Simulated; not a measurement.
# IrBi2, a composed functional: a self-consistent calculation at fixed positions

Program: an electronic-structure code (development build), plane waves with its own PAW datasets. The cell is a known structure type with other elements put in, then strained and with its atoms displaced. It was generated, and needn't be a real material.

## Input

Lengths are in Å, energies in eV and positions fractional. Keys for the starting density, mixing and convergence are left out.

```yaml
crystal:
  lattice:
    - [4.887603, 0.065327, 0.033698]
    - [0.065327, 5.02697, -0.010657]
    - [0.022199, -0.007021, 3.27751]
  atoms:
    - { symbol: Ir, position: [0.998684, 0.006784, 0.001171] }
    - { symbol: Bi, position: [0.003896, 0.49472, 0.506883] }
    - { symbol: Bi, position: [0.494, 0.99856, 0.514013] }
kpoints:
  mp_grid: { grid: [4, 4, 6], shift: [0.0, 0.5, 0.0] }
magnetization:
  spin_polarized: false
scf:
  occupations: { method: cold, width: 0.1001 }
  lower_state_search: "off"
hamiltonian:
  pseudopotentials: { kind: paw }
  xc: { exchange: { rpbe: 0.64, slater: 0.36 }, correlation: pbe }
basis:
  ecutwfc: 420
```

## Result

- Free energy: -36331.0112 eV per cell, -12110.3371 eV per atom (its zero depends on the PAW datasets)
- Energy extrapolated to zero smearing: -36331.0106 eV per cell
- Valence electrons: 47
- k-points at the start of the run: 48
- Spin: not polarised

Electrons near each atom are the smooth valence density's integral over a sphere (radii in Å: Ir 1.40, Bi 1.40). The spheres may overlap, only waves up to 11 Å⁻¹ are summed, and the values aren't ionic charges.

| Atom | Electrons |
|---|---|
| Ir 1 | 15.82 |
| Bi 2 | 12.76 |
| Bi 3 | 12.79 |

Long-wave Fourier components of the smooth valence density, as its integral over the cell times exp(-iG·r), in electrons:

| h k l | d, Å | Re | Im |
|---|---|---|---|
| 0 1 0 | 5.026 | 13.9 | -0.88 |
| 1 0 0 | 4.886 | 13.7 | -0.59 |
| 1 1 0 | 3.550 | -6.89 | -0.92 |
| 1 -1 0 | 3.458 | -6.71 | 0.84 |
| 0 0 1 | 3.277 | -6.25 | 1.05 |
| 0 1 -1 | 2.751 | 9.08 | -0.49 |
| 0 1 1 | 2.740 | 9.03 | 0.03 |
| 1 0 1 | 2.739 | 9.00 | 0.14 |
| 1 0 -1 | 2.705 | 8.80 | 0.87 |
| 0 2 0 | 2.513 | 20.7 | -0.17 |
| 2 0 0 | 2.443 | 19.9 | 0.28 |
| 1 1 1 | 2.416 | 19.7 | -0.79 |
| 1 1 -1 | 2.400 | 19.4 | 0.88 |
| 1 -1 1 | 2.394 | 19.4 | -0.61 |

This state isn't known to be the ground state.
